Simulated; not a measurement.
# Ho4S4, PBEsol +U: a self-consistent calculation at fixed positions

Program: an electronic-structure code (development build), plane waves with its own PAW datasets. The cell is strained, with displaced atoms. It was generated, and needn't be a real material.

## Input

Lengths are in Å, energies in eV and positions fractional. Keys for the starting density, mixing and convergence are left out.

```yaml
crystal:
  lattice:
    - [-2.718583, 5.448009, 2.717747]
    - [2.714262, -2.726585, 5.436335]
    - [2.721985, 2.727427, -0.003441]
  atoms:
    - { symbol: Ho, position: [0.997781, 0.003932, 0.951288], spin: 4.0 }
    - { symbol: Ho, position: [0.035151, 0.46182, 0.424524], spin: -4.0 }
    - { symbol: Ho, position: [0.503935, 0.7746, 0.818207], spin: 4.0 }
    - { symbol: Ho, position: [0.478846, 0.227669, 0.272144], spin: -4.0 }
    - { symbol: S, position: [0.284962, 0.431118, 0.840718], spin: 0.0 }
    - { symbol: S, position: [0.293195, 0.849644, 0.491943], spin: 0.0 }
    - { symbol: S, position: [0.722574, 0.176722, 0.721345], spin: 0.0 }
    - { symbol: S, position: [0.738004, 0.647826, 0.05621], spin: 0.0 }
kpoints:
  mp_grid: { grid: [3, 3, 5], shift: [0.0, 0.5, 0.0] }
magnetization:
  spin_polarized: true
scf:
  occupations: { method: fermi_dirac, width: 0.0398 }
hamiltonian:
  pseudopotentials: { kind: paw }
  xc: pbesol
  hubbard:
    projectors: all-electron-ortho-atomic
    sites: [{ species: Ho, l: f, u_eff: 2.74 }]
basis:
  ecutwfc: 420
```

## Result

- Free energy: -48381.7643 eV per cell, -6047.7205 eV per atom (its zero depends on the PAW datasets)
- Energy extrapolated to zero smearing: -48381.7389 eV per cell
- Valence electrons: 108
- k-points at the start of the run: 23
- Spin: collinear
- Total spin moment of the cell: about 0.1 μB

Electrons near each atom are the smooth valence density's integral over a sphere (radii in Å: Ho 1.40, S 1.32). The spheres may overlap, only waves up to 11 Å⁻¹ are summed, and the values aren't ionic charges. The spin moments are the program's own, from other spheres that don't overlap.

| Atom | Electrons | Spin moment, μB |
|---|---|---|
| Ho 1 | 19.04 | 3.36 |
| Ho 2 | 19.16 | -3.34 |
| Ho 3 | 19.49 | 3.52 |
| Ho 4 | 19.21 | -3.44 |
| S 5 | 5.66 | 0.01 |
| S 6 | 5.72 | 0.00 |
| S 7 | 5.65 | 0.00 |
| S 8 | 5.54 | 0.00 |

Long-wave Fourier components of the smooth valence density, as its integral over the cell times exp(-iG·r), in electrons:

| h k l | d, Å | Re | Im |
|---|---|---|---|
| 0 1 0 | 6.558 | 3.61 | -3.45 |
| 1 0 0 | 6.283 | -4.01 | -5.61 |
| 1 -1 0 | 4.993 | -2.57 | 9.19 |
| 1 1 0 | 4.186 | -5.53 | -0.36 |
| 1 0 1 | 3.685 | -6.08 | 5.77 |
| 0 0 1 | 3.683 | 6.31 | 1.51 |
| 1 -1 1 | 3.288 | 3.33 | 10.0 |
| 0 1 1 | 3.281 | -2.26 | 20.6 |
| 0 2 0 | 3.279 | -2.12 | 6.17 |
| 0 1 -1 | 3.147 | 44.4 | -0.04 |
| 2 0 0 | 3.142 | 43.5 | -1.36 |
| 1 1 1 | 3.141 | 41.7 | 8.90 |
| 1 -2 0 | 3.140 | 42.4 | -9.21 |
| 2 -1 0 | 3.048 | 5.41 | 9.71 |

A later search on this cell and these settings reached a lower state, so the state above isn't the ground state. An open f shell has many self-consistent states, and a run often ends in a higher one.
